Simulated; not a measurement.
# Sr6H6Br6, r2SCAN: a self-consistent calculation at fixed positions

Program: an electronic-structure code (development build), plane waves with its own PAW datasets. The cell is a slab in vacuum. It was generated, and needn't be a real material.

## Input

Lengths are in Å, energies in eV and positions fractional. Keys for the starting density, mixing and convergence are left out.

```yaml
crystal:
  lattice:
    - [7.241673, 0.0, 0.0]
    - [-0.105274, -4.262853, 0.0]
    - [0.0, 0.0, 25.18235197]
  atoms:
    - { symbol: Sr, position: [0.160216, 0.469002, 0.37132477] }
    - { symbol: Sr, position: [0.142922, 0.470013, 0.53200227] }
    - { symbol: Sr, position: [0.142073, 0.424783, 0.70113691] }
    - { symbol: Sr, position: [0.821682, 0.958974, 0.28800143] }
    - { symbol: Sr, position: [0.85251, 0.970965, 0.45241577] }
    - { symbol: Sr, position: [0.833444, 0.910902, 0.61417083] }
    - { symbol: H, position: [0.013045, 0.973325, 0.36998625] }
    - { symbol: H, position: [0.95422, 0.938759, 0.53414673] }
    - { symbol: H, position: [0.02708, 0.943567, 0.71464453] }
    - { symbol: H, position: [0.98056, 0.510041, 0.28620669] }
    - { symbol: H, position: [0.038552, 0.525441, 0.44729338] }
    - { symbol: H, position: [0.969842, 0.454536, 0.61172458] }
    - { symbol: Br, position: [0.694802, 0.473089, 0.37219196] }
    - { symbol: Br, position: [0.636648, 0.467625, 0.53638794] }
    - { symbol: Br, position: [0.678454, 0.464378, 0.7031145] }
    - { symbol: Br, position: [0.303489, 0.991493, 0.28535547] }
    - { symbol: Br, position: [0.316175, 0.01034, 0.45451319] }
    - { symbol: Br, position: [0.2823, 0.971427, 0.61614842] }
kpoints:
  mp_grid: { grid: [3, 4, 1], shift: [0.5, 0.5, 0.0] }
magnetization:
  spin_polarized: false
scf:
  occupations: { method: fermi_dirac }
hamiltonian:
  pseudopotentials: { kind: paw }
  xc: r2scan
basis:
  ecutwfc: 500
efield:
  axis: 3
  dipole_correction: true
```

## Result

- Free energy: -38208.3769 eV per cell, -2122.6876 eV per atom (its zero depends on the PAW datasets)
- Energy extrapolated to zero smearing: -38208.3769 eV per cell
- Valence electrons: 108
- k-points at the start of the run: 6
- Spin: not polarised

Electrons near each atom are the smooth valence density's integral over a sphere (radii in Å: Sr 1.40, H 0.66, Br 1.40). The spheres may overlap, only waves up to 11 Å⁻¹ are summed, and the values aren't ionic charges.

| Atom | Electrons |
|---|---|
| Sr 1 | 8.06 |
| Sr 2 | 8.05 |
| Sr 3 | 7.98 |
| Sr 4 | 7.98 |
| Sr 5 | 8.05 |
| Sr 6 | 8.05 |
| H 7 | 0.69 |
| H 8 | 0.72 |
| H 9 | 0.67 |
| H 10 | 0.66 |
| H 11 | 0.72 |
| H 12 | 0.70 |
| Br 13 | 6.17 |
| Br 14 | 6.13 |
| Br 15 | 6.09 |
| Br 16 | 6.10 |
| Br 17 | 6.16 |
| Br 18 | 6.16 |

Long-wave Fourier components of the smooth valence density, as the integral over the cell of the density times exp(-iG·r), in electrons:

| h k l | d, Å | Re | Im |
|---|---|---|---|
| 0 0 1 | 25.182 | -69.4 | -2.82 |
| 0 0 2 | 12.591 | 1.72 | 0.70 |
| 0 0 3 | 8.394 | 21.0 | 2.10 |
| 1 0 0 | 7.239 | 19.4 | -0.08 |
| 1 0 1 | 6.958 | -11.7 | 0.63 |
| 1 0 -1 | 6.958 | -13.4 | 0.30 |
| 0 0 4 | 6.296 | 0.70 | -0.67 |
| 1 0 2 | 6.276 | 0.13 | -0.84 |
| 1 0 -2 | 6.276 | 0.09 | -1.31 |
| 1 0 3 | 5.482 | 2.91 | 0.10 |
| 1 0 -3 | 5.482 | 6.75 | 1.97 |
| 0 0 5 | 5.037 | -13.1 | -1.34 |
| 1 0 4 | 4.751 | 0.38 | 0.55 |
| 1 0 -4 | 4.751 | -2.84 | -1.87 |

This state isn't known to be the ground state.
